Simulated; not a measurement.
# Zr2Si2Se2, PBEsol: a self-consistent calculation at fixed positions

Program: an electronic-structure code (development build), plane waves with its own PAW datasets. The cell is a known structure type with other elements put in, then strained and with its atoms displaced. It was generated, and needn't be a real material.

## Input

Lengths are in Å, energies in eV and positions fractional. Keys for the starting density, mixing and convergence are left out.

```yaml
crystal:
  lattice:
    - [3.517702, 0.089548, -0.032258]
    - [0.089548, 3.569793, -0.013722]
    - [-0.073935, -0.031451, 8.223282]
  atoms:
    - { symbol: Zr, position: [0.031931, 0.505864, 0.257998] }
    - { symbol: Zr, position: [0.530088, 0.961999, 0.735041] }
    - { symbol: Si, position: [0.993106, 0.937232, 0.959839] }
    - { symbol: Si, position: [0.546206, 0.434362, 0.975201] }
    - { symbol: Se, position: [0.019224, 0.552677, 0.653514] }
    - { symbol: Se, position: [0.39997, 0.013417, 0.378447] }
kpoints:
  mp_grid: { grid: [5, 5, 3], shift: [0.0, 0.0, 0.5] }
magnetization:
  spin_polarized: false
scf:
  occupations: { method: gaussian, width: 0.0247 }
  lower_state_search: "off"
hamiltonian:
  pseudopotentials: { kind: paw }
  xc: pbesol
basis:
  ecutwfc: 420
```

## Result

- Free energy: -20352.2684 eV per cell, -3392.0447 eV per atom (its zero depends on the PAW datasets)
- Energy extrapolated to zero smearing: -20352.2679 eV per cell
- Valence electrons: 64
- k-points at the start of the run: 38
- Spin: not polarised

Electrons near each atom are the smooth valence density's integral over a sphere (radii in Å: Zr 1.40, Si 1.40, Se 1.40). The spheres may overlap, only waves up to 11 Å⁻¹ are summed, and the values aren't ionic charges.

| Atom | Electrons |
|---|---|
| Zr 1 | 10.26 |
| Zr 2 | 10.71 |
| Si 3 | 3.78 |
| Si 4 | 3.69 |
| Se 5 | 15.52 |
| Se 6 | 15.42 |

Long-wave Fourier components of the smooth valence density, as the integral over the cell of the density times exp(-iG·r), in electrons:

| h k l | d, Å | Re | Im |
|---|---|---|---|
| 0 0 1 | 8.222 | -14.3 | 3.32 |
| 0 0 2 | 4.111 | -16.0 | 1.74 |
| 0 1 0 | 3.566 | 0.54 | 4.88 |
| 1 0 0 | 3.514 | 2.12 | -8.01 |
| 0 1 -1 | 3.280 | 2.83 | 2.20 |
| 0 1 1 | 3.264 | -7.46 | -5.48 |
| 1 0 -1 | 3.252 | 6.69 | 2.94 |
| 1 0 1 | 3.211 | -5.66 | 9.29 |
| 0 0 3 | 2.741 | 20.1 | -4.16 |
| 0 1 -2 | 2.703 | -0.28 | -20.5 |
| 1 0 -2 | 2.695 | -8.92 | 16.6 |
| 0 1 2 | 2.685 | 8.03 | 15.2 |
| 1 0 2 | 2.648 | 1.16 | -15.4 |
| 1 1 0 | 2.569 | -25.5 | 0.44 |

This state isn't known to be the ground state.
